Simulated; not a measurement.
# Bi2Na6, a composed functional: a self-consistent calculation at fixed positions

Program: an electronic-structure code (development build), plane waves with its own PAW datasets. The cell is strained, with displaced atoms. It was generated, and needn't be a real material.

## Input

Lengths are in Å, energies in eV and positions fractional. Keys for the starting density, mixing and convergence are left out.

```yaml
crystal:
  lattice:
    - [5.436472, -0.097073, -0.064854]
    - [-2.802304, 4.857801, 0.006542]
    - [-0.114935, -0.052971, 10.066499]
  atoms:
    - { symbol: Bi, position: [0.335757, 0.626094, 0.243358] }
    - { symbol: Bi, position: [0.704339, 0.358721, 0.758142] }
    - { symbol: Na, position: [0.002884, 0.020449, 0.276722] }
    - { symbol: Na, position: [0.018178, 0.018752, 0.725828] }
    - { symbol: Na, position: [0.296874, 0.659648, 0.585686] }
    - { symbol: Na, position: [0.661433, 0.347498, 0.100885] }
    - { symbol: Na, position: [0.375979, 0.682272, 0.929763] }
    - { symbol: Na, position: [0.690325, 0.369429, 0.431474] }
kpoints:
  mp_grid: { grid: [4, 4, 2], shift: [0.5, 0.0, 0.5] }
magnetization:
  spin_polarized: false
scf:
  occupations: { method: fermi_dirac }
  lower_state_search: "off"
hamiltonian:
  pseudopotentials: { kind: paw }
  xc: { exchange: { rpbe: 0.35, b88: 0.65 }, correlation: lyp }
basis:
  ecutwfc: 420
```

## Result

- Free energy: -33771.5597 eV per cell, -4221.4450 eV per atom (its zero depends on the PAW datasets)
- Energy extrapolated to zero smearing: -33771.5585 eV per cell
- Valence electrons: 84
- k-points at the start of the run: 16
- Spin: not polarised

Electrons near each atom are the smooth valence density's integral over a sphere (radii in Å: Bi 1.40, Na 1.40). The spheres may overlap, only waves up to 11 Å⁻¹ are summed, and the values aren't ionic charges.

| Atom | Electrons |
|---|---|
| Bi 1 | 12.95 |
| Bi 2 | 12.93 |
| Na 3 | 8.30 |
| Na 4 | 8.28 |
| Na 5 | 8.23 |
| Na 6 | 8.22 |
| Na 7 | 8.22 |
| Na 8 | 8.23 |

Long-wave Fourier components of the smooth valence density, as its integral over the cell times exp(-iG·r), in electrons:

| h k l | d, Å | Re | Im |
|---|---|---|---|
| 0 0 1 | 10.064 | -1.92 | -0.57 |
| 0 0 2 | 5.032 | -22.6 | -1.92 |
| 0 1 0 | 4.807 | -17.3 | -1.07 |
| 1 -1 0 | 4.803 | -8.16 | 1.60 |
| 1 0 0 | 4.660 | -8.38 | 1.06 |
| 1 -1 -1 | 4.361 | -7.96 | 5.82 |
| 0 1 -1 | 4.357 | -5.29 | -1.15 |
| 0 1 1 | 4.319 | 2.86 | 3.09 |
| 1 -1 1 | 4.309 | 7.10 | -1.99 |
| 1 0 -1 | 4.270 | 0.00 | -2.11 |
| 1 0 1 | 4.187 | -12.5 | 3.00 |
| 1 -1 -2 | 3.501 | -11.9 | -3.77 |
| 0 1 -2 | 3.495 | -9.04 | 2.55 |
| 1 0 -2 | 3.464 | -9.89 | -0.17 |

This state isn't known to be the ground state.
